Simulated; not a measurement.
# PdLi2O2, HSE06: a self-consistent calculation at fixed positions

Program: an electronic-structure code (development build), plane waves with its own PAW datasets. The cell is strained, with displaced atoms. It was generated, and needn't be a real material.

## Input

Lengths are in Å, energies in eV and positions fractional. Keys for the starting density, mixing and convergence are left out.

```yaml
crystal:
  lattice:
    - [0.05433, 2.909197, -0.006927]
    - [3.703736, 0.0683, 0.053993]
    - [1.811513, 1.499639, -4.708292]
  atoms:
    - { symbol: Pd, position: [0.991827, 0.978575, 0.99923], spin: 1.0 }
    - { symbol: Li, position: [0.220062, 0.271174, 0.476748], spin: 0.0 }
    - { symbol: Li, position: [0.742319, 0.717984, 0.519623], spin: 0.0 }
    - { symbol: O, position: [0.636169, 0.142136, 0.703298], spin: 0.0 }
    - { symbol: O, position: [0.357663, 0.847993, 0.283384], spin: 0.0 }
kpoints:
  mp_grid: { grid: [4, 3, 2], shift: [0, 0, 0] }
magnetization:
  spin_polarized: true
scf:
  occupations: { method: fermi_dirac }
hamiltonian:
  pseudopotentials: { kind: paw }
  xc: hse06
basis:
  ecutwfc: 420
```

## Result

The hybrid ran on the mesh above. Its free energy and density were then corrected to a 6×5×4 mesh, by adding the change that a PBE run showed between the two meshes.

- Free energy: -8520.8338 eV per cell, -1704.1668 eV per atom (its zero depends on the PAW datasets)
- Valence electrons: 36
- k-points at the start of the run: 14
- Spin: collinear, with every site's spin moment under 0.01 μB

Electrons near each atom are the smooth valence density's integral over a sphere (radii in Å: Pd 1.40, Li 1.40, O 0.95). The spheres may overlap, only waves up to 11 Å⁻¹ are summed, and the values aren't ionic charges.

| Atom | Electrons |
|---|---|
| Pd 1 | 17.75 |
| Li 2 | 4.28 |
| Li 3 | 4.15 |
| O 4 | 5.79 |
| O 5 | 5.80 |

Long-wave Fourier components of the smooth valence density, as the integral over the cell of the density times exp(-iG·r), in electrons:

| h k l | d, Å | Re | Im |
|---|---|---|---|
| 0 0 1 | 4.730 | 7.48 | -0.09 |
| 0 1 0 | 3.481 | 17.9 | 1.86 |
| 0 1 1 | 3.413 | 18.6 | 2.21 |
| 1 0 1 | 2.784 | 5.23 | 0.21 |
| 1 0 0 | 2.775 | 5.70 | 0.49 |
| 0 1 -1 | 2.435 | 3.28 | 1.34 |
| 0 1 2 | 2.367 | 2.62 | 0.56 |
| 0 0 2 | 2.365 | 6.15 | -0.39 |
| 1 1 1 | 2.329 | 4.89 | 1.60 |
| 1 -1 0 | 2.246 | 4.79 | -0.38 |
| 1 0 2 | 2.143 | 15.6 | 1.29 |
| 1 0 -1 | 2.132 | 14.5 | 0.26 |
| 1 1 0 | 2.101 | 6.36 | 1.09 |
| 1 1 2 | 2.078 | 6.49 | 1.24 |

This state isn't known to be the ground state.
